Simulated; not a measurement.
# Y2Si4, PBE: a self-consistent calculation at fixed positions

Program: an electronic-structure code (development build), plane waves with its own PAW datasets. The cell is strained, with displaced atoms. It was generated, and needn't be a real material.

## Input

Lengths are in Å, energies in eV and positions fractional. Keys for the starting density, mixing and convergence are left out.

```yaml
crystal:
  lattice:
    - [5.822851, 3.359088, -0.023412]
    - [-1.8813, 3.25577, -0.030159]
    - [0.003647, -0.035538, 4.100281]
  atoms:
    - { symbol: "Y", position: [0.995318, 0.013344, 0.980023] }
    - { symbol: "Y", position: [0.545194, 0.465823, 0.961387] }
    - { symbol: Si, position: [0.136531, 0.429345, 0.470776] }
    - { symbol: Si, position: [0.632899, 0.023703, 0.480756] }
    - { symbol: Si, position: [0.340561, 0.006572, 0.525716] }
    - { symbol: Si, position: [0.823263, 0.497309, 0.475274] }
kpoints:
  mp_grid: { grid: [3, 5, 5], shift: [0.5, 0.5, 0.0] }
magnetization:
  spin_polarized: false
scf:
  occupations: { method: fermi_dirac }
  lower_state_search: "off"
hamiltonian:
  pseudopotentials: { kind: paw }
  xc: pbe
basis:
  ecutwfc: 420
```

## Result

- Free energy: -10241.0080 eV per cell, -1706.8347 eV per atom (its zero depends on the PAW datasets)
- Energy extrapolated to zero smearing: -10240.9546 eV per cell
- Valence electrons: 38
- k-points at the start of the run: 38
- Spin: not polarised

Electrons near each atom are the smooth valence density's integral over a sphere (radii in Å: Y 1.40, Si 1.40). The spheres may overlap, only waves up to 11 Å⁻¹ are summed, and the values aren't ionic charges.

| Atom | Electrons |
|---|---|
| Y 1 | 9.06 |
| Y 2 | 9.17 |
| Si 3 | 3.96 |
| Si 4 | 4.23 |
| Si 5 | 4.04 |
| Si 6 | 4.07 |

Long-wave Fourier components of the smooth valence density, as its integral over the cell times exp(-iG·r), in electrons:

| h k l | d, Å | Re | Im |
|---|---|---|---|
| 1 0 0 | 6.722 | 0.00 | 3.01 |
| 0 0 1 | 4.100 | 5.78 | 2.01 |
| 0 1 0 | 3.760 | 0.26 | -3.26 |
| 1 0 -1 | 3.511 | 0.67 | 2.81 |
| 1 0 1 | 3.489 | 0.49 | 0.81 |
| 2 0 0 | 3.361 | 9.21 | -3.35 |
| 1 -1 0 | 3.283 | 8.03 | -2.38 |
| 1 1 0 | 3.280 | 8.08 | -1.46 |
| 0 1 -1 | 2.793 | -0.15 | -0.54 |
| 0 1 1 | 2.749 | 0.29 | -0.97 |
| 2 0 -1 | 2.608 | 8.36 | -3.33 |
| 2 0 1 | 2.590 | 8.87 | -0.38 |
| 1 1 -1 | 2.583 | 9.94 | -1.92 |
| 1 -1 1 | 2.576 | 9.85 | 0.14 |

This state isn't known to be the ground state.
